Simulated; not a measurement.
# Cu4Bi4S8, a composed functional: a self-consistent calculation at fixed positions

Program: an electronic-structure code (development build), plane waves with its own PAW datasets. The cell is disordered. It was generated, and needn't be a real material.

## Input

Lengths are in Å, energies in eV and positions fractional. Keys for the starting density, mixing and convergence are left out.

```yaml
crystal:
  lattice:
    - [7.203701, -0.264537, -0.67395]
    - [0.629831, 6.867454, 1.651238]
    - [-0.348515, 0.164875, 7.723467]
  atoms:
    - { symbol: Cu, position: [0.643902, 0.450556, 0.010449] }
    - { symbol: Cu, position: [0.360571, 0.112959, 0.559332] }
    - { symbol: Cu, position: [0.664285, 0.694574, 0.281103] }
    - { symbol: Cu, position: [0.03105, 0.685621, 0.665319] }
    - { symbol: Bi, position: [0.037007, 0.164533, 0.768328] }
    - { symbol: Bi, position: [0.348506, 0.804239, 0.943269] }
    - { symbol: Bi, position: [0.204688, 0.368972, 0.076589] }
    - { symbol: Bi, position: [0.891548, 0.056749, 0.156859] }
    - { symbol: S, position: [0.483565, 0.737023, 0.57327] }
    - { symbol: S, position: [0.719255, 0.933638, 0.72734] }
    - { symbol: S, position: [0.294495, 0.944418, 0.262399] }
    - { symbol: S, position: [0.699493, 0.42093, 0.623098] }
    - { symbol: S, position: [0.935325, 0.70867, 0.012833] }
    - { symbol: S, position: [0.35483, 0.411623, 0.738686] }
    - { symbol: S, position: [0.66242, 0.226593, 0.371937] }
    - { symbol: S, position: [0.340406, 0.511726, 0.384001] }
kpoints:
  mp_grid: { grid: [3, 3, 3], shift: [0.5, 0.5, 0.5] }
magnetization:
  spin_polarized: false
scf:
  occupations: { method: fermi_dirac }
  lower_state_search: "off"
hamiltonian:
  pseudopotentials: { kind: paw }
  xc: { exchange: rpbe, correlation: lyp }
basis:
  ecutwfc: 420
```

## Result

- Free energy: -83351.9891 eV per cell, -5209.4993 eV per atom (its zero depends on the PAW datasets)
- Energy extrapolated to zero smearing: -83351.8081 eV per cell
- Valence electrons: 184
- k-points at the start of the run: 14
- Spin: not polarised

Electrons near each atom are the smooth valence density's integral over a sphere (radii in Å: Cu 1.40, Bi 1.40, S 1.32). The spheres may overlap, only waves up to 11 Å⁻¹ are summed, and the values aren't ionic charges.

| Atom | Electrons |
|---|---|
| Cu 1 | 18.04 |
| Cu 2 | 18.06 |
| Cu 3 | 18.01 |
| Cu 4 | 17.96 |
| Bi 5 | 12.75 |
| Bi 6 | 12.70 |
| Bi 7 | 12.71 |
| Bi 8 | 12.70 |
| S 9 | 5.08 |
| S 10 | 5.08 |
| S 11 | 5.12 |
| S 12 | 5.08 |
| S 13 | 5.11 |
| S 14 | 5.13 |
| S 15 | 5.03 |
| S 16 | 5.14 |

Long-wave Fourier components of the smooth valence density, as the integral over the cell of the density times exp(-iG·r), in electrons:

| h k l | d, Å | Re | Im |
|---|---|---|---|
| 0 0 1 | 7.403 | 9.10 | 7.23 |
| 1 0 0 | 7.153 | -8.33 | -3.17 |
| 0 1 0 | 6.851 | -7.80 | 7.23 |
| 0 1 1 | 5.827 | -12.6 | 1.33 |
| 1 0 -1 | 5.583 | -13.3 | -9.00 |
| 1 1 0 | 5.127 | -0.67 | -14.3 |
| 1 0 1 | 4.795 | 30.2 | 26.1 |
| 1 -1 0 | 4.786 | 21.9 | -13.0 |
| 1 -1 -1 | 4.658 | -7.92 | 36.4 |
| 0 1 -1 | 4.488 | -19.9 | -5.60 |
| 1 1 1 | 4.389 | 15.7 | -13.4 |
| 1 1 -1 | 4.059 | 38.1 | -9.90 |
| 0 0 2 | 3.701 | 0.08 | -29.4 |
| 0 1 2 | 3.674 | -20.9 | -18.3 |

This state isn't known to be the ground state.
